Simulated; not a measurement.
# Cu2Si2Pr2, PBE: a self-consistent calculation at fixed positions

Program: an electronic-structure code (development build), plane waves with its own PAW datasets. The cell is a known structure type with other elements put in, at an estimated volume. It was generated, and needn't be a real material.

## Input

Lengths are in Å, energies in eV and positions fractional. Keys for the starting density, mixing and convergence are left out.

```yaml
crystal:
  lattice:
    - [2.10008937, 3.63746045, 0.0]
    - [-2.10008937, 3.63746045, 0.0]
    - [0.0, 0.0, 7.51291137]
  atoms:
    - { symbol: Cu, position: [0.3333, 0.3334, 0.25] }
    - { symbol: Cu, position: [0.6666, 0.6667, 0.75] }
    - { symbol: Si, position: [0.3333, 0.3334, 0.75] }
    - { symbol: Si, position: [0.6666, 0.6667, 0.25] }
    - { symbol: Pr, position: [0.0, 0.0, 0.0] }
    - { symbol: Pr, position: [0.0, 0.0, 0.5] }
kpoints:
  mp_grid: { grid: [5, 5, 3], shift: [0.0, 0.0, 0.5] }
magnetization:
  spin_polarized: true
scf:
  occupations: { method: fermi_dirac }
hamiltonian:
  pseudopotentials: { kind: paw }
  xc: pbe
basis:
  ecutwfc: 420
```

## Result

- Free energy: -28394.5289 eV per cell, -4732.4215 eV per atom (its zero depends on the PAW datasets)
- Energy extrapolated to zero smearing: -28394.3245 eV per cell
- Valence electrons: 72
- k-points at the start of the run: 18
- Spin: collinear
- Total spin moment of the cell: about 4.1 μB

Electrons near each atom are the smooth valence density's integral over a sphere (radii in Å: Cu 1.40, Si 1.40, Pr 1.40). The spheres may overlap, only waves up to 11 Å⁻¹ are summed, and the values aren't ionic charges. The spin moments are the program's own, from other spheres that don't overlap.

| Atom | Electrons | Spin moment, μB |
|---|---|---|
| Cu 1 | 18.76 | -0.01 |
| Cu 2 | 18.76 | -0.01 |
| Si 3 | 3.51 | -0.04 |
| Si 4 | 3.51 | -0.04 |
| Pr 5 | 10.49 | 1.96 |
| Pr 6 | 10.49 | 1.96 |

Long-wave Fourier components of the smooth valence density, as its integral over the cell times exp(-iG·r), in electrons:

| h k l | d, Å | Re | Im |
|---|---|---|---|
| 0 0 2 | 3.756 | -20.7 | 0.00 |
| 0 1 0 | 3.638 | -3.27 | 0.01 |
| 1 0 0 | 3.638 | -3.27 | -0.01 |
| 1 1 0 | 3.638 | -3.26 | 0.00 |
| 0 1 1 | 3.274 | -23.7 | 0.01 |
| 0 1 -1 | 3.274 | 23.7 | -0.01 |
| 1 0 1 | 3.274 | -23.7 | -0.01 |
| 1 0 -1 | 3.274 | 23.7 | 0.01 |
| 1 1 1 | 3.274 | 23.7 | 0.00 |
| 1 1 -1 | 3.274 | -23.7 | 0.00 |
| 0 1 2 | 2.613 | 23.2 | 0.00 |
| 0 1 -2 | 2.613 | 23.2 | 0.00 |
| 1 0 2 | 2.613 | 23.2 | 0.00 |
| 1 0 -2 | 2.613 | 23.2 | 0.00 |

This state isn't known to be the ground state. An open f shell has many self-consistent states, and a run often ends in a higher one.
